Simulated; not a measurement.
# H4Y3HoC2, PBE: a self-consistent calculation at fixed positions

Program: an electronic-structure code (development build), plane waves with its own PAW datasets. The cell is a crystal's, with a point defect. It was generated, and needn't be a real material.

## Input

Lengths are in Å, energies in eV and positions fractional. Keys for the starting density, mixing and convergence are left out.

```yaml
crystal:
  lattice:
    - [5.44805, 3.142425, 0.031385]
    - [-1.82682, 3.161137, 0.019568]
    - [0.009693, 0.042666, 5.949143]
  atoms:
    - { symbol: H, position: [0.178662, 0.518131, 0.620062] }
    - { symbol: H, position: [0.675215, 0.975703, 0.602299] }
    - { symbol: H, position: [0.326835, 0.982251, 0.395697] }
    - { symbol: H, position: [0.837556, 0.478685, 0.396145] }
    - { symbol: "Y", position: [0.1682, 0.47712, 0.225515] }
    - { symbol: Ho, position: [0.684826, 0.008104, 0.210029] }
    - { symbol: "Y", position: [0.358452, 0.015636, 0.77333] }
    - { symbol: "Y", position: [0.834587, 0.477371, 0.761418] }
    - { symbol: C, position: [0.982357, 0.003201, 0.014873] }
    - { symbol: C, position: [0.500072, 0.481247, 0.002842] }
kpoints:
  mp_grid: { grid: [3, 5, 3], shift: [0.0, 0.0, 0.0] }
magnetization:
  spin_polarized: false
scf:
  occupations: { method: fermi_dirac }
  lower_state_search: "off"
hamiltonian:
  pseudopotentials: { kind: paw }
  xc: pbe
basis:
  ecutwfc: 420
```

## Result

- Free energy: -23432.6769 eV per cell, -2343.2677 eV per atom (its zero depends on the PAW datasets)
- Energy extrapolated to zero smearing: -23432.3056 eV per cell
- Valence electrons: 66
- k-points at the start of the run: 23
- Spin: not polarised

Electrons near each atom are the smooth valence density's integral over a sphere (radii in Å: H 0.66, Y 1.40, Ho 1.40, C 1.06). The spheres may overlap, only waves up to 11 Å⁻¹ are summed, and the values aren't ionic charges.

| Atom | Electrons |
|---|---|
| H 1 | 0.67 |
| H 2 | 0.69 |
| H 3 | 0.67 |
| H 4 | 0.69 |
| Y 5 | 8.95 |
| Ho 6 | 19.13 |
| Y 7 | 8.97 |
| Y 8 | 8.95 |
| C 9 | 3.71 |
| C 10 | 3.70 |

Long-wave Fourier components of the smooth valence density, as its integral over the cell times exp(-iG·r), in electrons:

| h k l | d, Å | Re | Im |
|---|---|---|---|
| 1 0 0 | 6.289 | -4.09 | 10.4 |
| 0 0 1 | 5.949 | 12.3 | -9.39 |
| 1 0 1 | 4.343 | 6.25 | 4.43 |
| 1 0 -1 | 4.300 | -9.31 | 1.10 |
| 0 1 0 | 3.651 | 8.94 | -3.47 |
| 1 -1 0 | 3.159 | -11.3 | 8.96 |
| 1 1 0 | 3.156 | -10.5 | 8.91 |
| 2 0 0 | 3.145 | -12.9 | -3.94 |
| 0 1 1 | 3.127 | 2.67 | -9.38 |
| 0 1 -1 | 3.097 | 3.28 | 7.38 |
| 0 0 2 | 2.974 | -21.5 | -6.34 |
| 1 1 1 | 2.805 | 25.2 | 5.14 |
| 1 -1 -1 | 2.795 | -18.5 | 1.19 |
| 2 0 1 | 2.792 | -17.7 | 5.68 |

This state isn't known to be the ground state.
